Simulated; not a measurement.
# LuNaSe2, RPBE: a self-consistent calculation at fixed positions

Program: an electronic-structure code (development build), plane waves with its own PAW datasets. The cell is a known structure type with other elements put in, then strained and with its atoms displaced. It was generated, and needn't be a real material.

## Input

Lengths are in Å, energies in eV and positions fractional. Keys for the starting density, mixing and convergence are left out.

```yaml
crystal:
  lattice:
    - [4.087269, 0.047642, 0.099298]
    - [-2.002375, 3.520135, -0.078079]
    - [0.141356, -2.418459, 6.949207]
  atoms:
    - { symbol: Lu, position: [0.567869, 0.053356, 0.506517] }
    - { symbol: Na, position: [0.983598, 0.063186, 0.011788] }
    - { symbol: Se, position: [0.252781, 0.583612, 0.740642] }
    - { symbol: Se, position: [0.724798, 0.531419, 0.277499] }
kpoints:
  mp_grid: { grid: [5, 5, 3], shift: [0.5, 0.5, 0.5] }
magnetization:
  spin_polarized: false
scf:
  occupations: { method: fermi_dirac, width: 0.0329 }
  lower_state_search: "off"
hamiltonian:
  pseudopotentials: { kind: paw }
  xc: rpbe
basis:
  ecutwfc: 420
```

## Result

- Free energy: -27190.3884 eV per cell, -6797.5971 eV per atom (its zero depends on the PAW datasets)
- Energy extrapolated to zero smearing: -27190.3884 eV per cell
- Valence electrons: 66
- k-points at the start of the run: 38
- Spin: not polarised

Electrons near each atom are the smooth valence density's integral over a sphere (radii in Å: Lu 1.40, Na 1.40, Se 1.40). The spheres may overlap, only waves up to 11 Å⁻¹ are summed, and the values aren't ionic charges.

| Atom | Electrons |
|---|---|
| Lu 1 | 22.83 |
| Na 2 | 8.26 |
| Se 3 | 15.14 |
| Se 4 | 15.19 |

Long-wave Fourier components of the smooth valence density, as its integral over the cell times exp(-iG·r), in electrons:

| h k l | d, Å | Re | Im |
|---|---|---|---|
| 0 0 1 | 6.923 | -17.9 | 0.53 |
| 1 0 0 | 3.543 | -12.1 | 8.32 |
| 0 1 -1 | 3.502 | -4.74 | 1.15 |
| 0 0 2 | 3.462 | 2.26 | 0.10 |
| 1 -1 0 | 3.425 | -13.8 | 4.28 |
| 1 -1 1 | 3.370 | 2.91 | -8.03 |
| 1 0 -1 | 3.345 | 0.90 | -8.57 |
| 0 1 0 | 3.336 | 1.91 | -0.47 |
| 1 0 1 | 2.993 | 43.8 | -7.23 |
| 0 1 -2 | 2.950 | 42.2 | -10.8 |
| 1 -1 -1 | 2.838 | 40.6 | 12.6 |
| 1 -1 2 | 2.746 | -4.09 | 7.03 |
| 0 1 1 | 2.673 | -10.1 | 3.38 |
| 1 0 -2 | 2.665 | -2.65 | 8.17 |

This state isn't known to be the ground state.
